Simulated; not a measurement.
# NiN, PBE0: a self-consistent calculation at fixed positions

Program: an electronic-structure code (development build), plane waves with its own PAW datasets. The cell is a known structure type with other elements put in, at an estimated volume. It was generated, and needn't be a real material.

## Input

Lengths are in Å, energies in eV and positions fractional. Keys for the starting density, mixing and convergence are left out.

```yaml
crystal:
  lattice:
    - [0.0, 2.12582028, 2.12582028]
    - [2.12582028, 0.0, 2.12582028]
    - [2.12582028, 2.12582028, 0.0]
  atoms:
    - { symbol: Ni, position: [0.0, 0.0, 0.0], spin: 2.0 }
    - { symbol: "N", position: [0.25, 0.25, 0.25] }
kpoints:
  mp_grid: { grid: [7, 7, 7], shift: [0, 0, 0] }
magnetization:
  spin_polarized: true
scf:
  occupations: { method: cold, width: 0.0195 }
hamiltonian:
  pseudopotentials: { kind: paw }
  xc: pbe0
basis:
  ecutwfc: 420
```

## Result

- Free energy: -6220.1864 eV per cell, -3110.0932 eV per atom (its zero depends on the PAW datasets)
- Energy extrapolated to zero smearing: -6220.1864 eV per cell
- Valence electrons: 23
- k-points at the start of the run: 20
- Spin: collinear
- Total spin moment of the cell: about 1.9 μB

Electrons near each atom are the smooth valence density's integral over a sphere (radii in Å: Ni 1.38, N 1.02). The spheres may overlap, only waves up to 11 Å⁻¹ are summed, and the values aren't ionic charges. The spin moments are the program's own, from other spheres that don't overlap.

| Atom | Electrons | Spin moment, μB |
|---|---|---|
| Ni 1 | 18.71 | 1.44 |
| N 2 | 5.11 | 0.33 |

Long-wave Fourier components of the smooth valence density, as its integral over the cell times exp(-iG·r), in electrons:

| h k l | d, Å | Re | Im |
|---|---|---|---|
| 0 0 1 | 2.455 | 12.1 | -2.81 |
| 0 1 0 | 2.455 | 12.1 | -2.81 |
| 1 0 0 | 2.455 | 12.1 | -2.81 |
| 1 1 1 | 2.455 | 12.1 | 2.81 |
| 0 1 1 | 2.126 | 8.67 | 0.00 |
| 1 0 1 | 2.126 | 8.67 | 0.00 |
| 1 1 0 | 2.126 | 8.67 | 0.00 |
| 0 1 -1 | 1.503 | 8.84 | 0.00 |
| 1 0 -1 | 1.503 | 8.84 | 0.00 |
| 1 1 2 | 1.503 | 8.84 | 0.00 |
| 1 -1 0 | 1.503 | 8.84 | 0.00 |
| 1 2 1 | 1.503 | 8.84 | 0.00 |
| 2 1 1 | 1.503 | 8.84 | 0.00 |
| 0 1 2 | 1.282 | 6.25 | 0.56 |

This state isn't known to be the ground state.
